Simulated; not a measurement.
# Tm, PBE: a self-consistent calculation at fixed positions

Program: an electronic-structure code (development build), plane waves with its own PAW datasets. The cell is a known structure type with other elements put in, at an estimated volume. It was generated, and needn't be a real material.

## Input

Lengths are in Å, energies in eV and positions fractional. Keys for the starting density, mixing and convergence are left out.

```yaml
crystal:
  lattice:
    - [-1.872875, 1.872875, 1.872875]
    - [1.872875, -1.872875, 1.872875]
    - [1.872875, 1.872875, -1.872875]
  atoms:
    - { symbol: Tm, position: [0.0, 0.0, 0.0] }
kpoints:
  mp_grid: { grid: [7, 7, 7], shift: [0.5, 0.5, 0.5] }
magnetization:
  spin_polarized: false
scf:
  occupations: { method: methfessel_paxton, width: 0.016 }
  lower_state_search: "off"
hamiltonian:
  pseudopotentials: { kind: paw }
  xc: pbe
basis:
  ecutwfc: 420
```

## Result

- Free energy: -12911.0835 eV per cell, -12911.0835 eV per atom (its zero depends on the PAW datasets)
- Energy extrapolated to zero smearing: -12911.0835 eV per cell
- Valence electrons: 23
- k-points at the start of the run: 20
- Spin: not polarised

Electrons near each atom are the smooth valence density's integral over a sphere (radii in Å: Tm 1.40). The spheres may overlap, only waves up to 11 Å⁻¹ are summed, and the values aren't ionic charges.

| Atom | Electrons |
|---|---|
| Tm 1 | 21.07 |

Long-wave Fourier components of the smooth valence density, as its integral over the cell times exp(-iG·r), in electrons:

| h k l | d, Å | Re | Im |
|---|---|---|---|
| 0 0 1 | 2.649 | 14.6 | 0.00 |
| 0 1 0 | 2.649 | 14.6 | 0.00 |
| 0 1 -1 | 2.649 | 14.6 | 0.00 |
| 1 0 0 | 2.649 | 14.6 | 0.00 |
| 1 0 -1 | 2.649 | 14.6 | 0.00 |
| 1 -1 0 | 2.649 | 14.6 | 0.00 |
| 1 1 -1 | 1.873 | 11.0 | 0.00 |
| 1 -1 1 | 1.873 | 11.0 | 0.00 |
| 1 -1 -1 | 1.873 | 11.0 | 0.00 |
| 0 1 1 | 1.529 | 8.40 | 0.00 |
| 0 1 -2 | 1.529 | 8.40 | 0.00 |
| 0 2 -1 | 1.529 | 8.40 | 0.00 |
| 1 0 1 | 1.529 | 8.40 | 0.00 |
| 1 0 -2 | 1.529 | 8.40 | 0.00 |

This state isn't known to be the ground state.
